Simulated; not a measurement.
# S2MoTmAu, LDA: a self-consistent calculation at fixed positions

Program: an electronic-structure code (development build), plane waves with its own PAW datasets. The cell is a stack of two films. It was generated, and needn't be a real material.

## Input

Lengths are in Å, energies in eV and positions fractional. Keys for the starting density, mixing and convergence are left out.

```yaml
crystal:
  lattice:
    - [4.803456, -0.011567, 0.023189]
    - [0.377568, -3.212783, -0.003587]
    - [0.029329, 0.010288, 6.118774]
  symmetry: { detect: false, time_reversal: true }
  atoms:
    - { symbol: S, position: [0.870717, 0.169516, 0.358275] }
    - { symbol: Mo, position: [0.655304, 0.818841, 0.146359], spin: 2.0 }
    - { symbol: S, position: [0.371937, 0.409251, 0.29189] }
    - { symbol: Tm, position: [0.601257, 0.775588, 0.642968], spin: 2.0 }
    - { symbol: Au, position: [0.08522, 0.25796, 0.843144] }
kpoints:
  mp_grid: { grid: [4, 6, 3], shift: [0.5, 0.5, 0.5] }
magnetization:
  spin_polarized: true
scf:
  occupations: { method: fermi_dirac, width: 0.0175 }
  lower_state_search: "off"
hamiltonian:
  pseudopotentials: { kind: paw }
  xc: lda
basis:
  ecutwfc: 420
```

## Result

- Free energy: -32130.2116 eV per cell, -6426.0423 eV per atom (its zero depends on the PAW datasets)
- Energy extrapolated to zero smearing: -32130.2028 eV per cell
- Valence electrons: 68
- k-points at the start of the run: 36
- Spin: collinear
- Total spin moment of the cell: about 1.3 μB

Electrons near each atom are the smooth valence density's integral over a sphere (radii in Å: S 1.32, Mo 1.40, Tm 1.40, Au 1.40). The spheres may overlap, only waves up to 11 Å⁻¹ are summed, and the values aren't ionic charges. The spin moments are the program's own, from other spheres that don't overlap.

| Atom | Electrons | Spin moment, μB |
|---|---|---|
| S 1 | 5.78 | 0.00 |
| Mo 2 | 13.19 | 0.00 |
| S 3 | 5.66 | 0.00 |
| Tm 4 | 21.04 | 1.26 |
| Au 5 | 17.76 | 0.00 |

Long-wave Fourier components of the smooth valence density, as its integral over the cell times exp(-iG·r), in electrons:

| h k l | d, Å | Re | Im |
|---|---|---|---|
| 0 0 1 | 6.119 | -0.65 | 12.0 |
| 1 0 0 | 4.769 | -8.22 | 12.5 |
| 1 0 1 | 3.780 | 14.8 | -3.15 |
| 1 0 -1 | 3.743 | 7.95 | -10.2 |
| 0 1 0 | 3.212 | 4.46 | 7.19 |
| 0 0 2 | 3.059 | -13.3 | -8.08 |
| 0 1 -1 | 2.848 | -0.19 | -9.95 |
| 0 1 1 | 2.840 | -0.16 | -9.94 |
| 1 1 0 | 2.825 | -21.4 | -19.2 |
| 1 0 2 | 2.587 | 18.5 | 22.8 |
| 1 1 1 | 2.567 | 13.6 | -8.52 |
| 1 0 -2 | 2.563 | -16.3 | -23.6 |
| 1 1 -1 | 2.562 | -17.0 | 10.1 |
| 1 -1 0 | 2.528 | 15.6 | 28.9 |

This state isn't known to be the ground state. An open f shell has many self-consistent states, and a run often ends in a higher one.
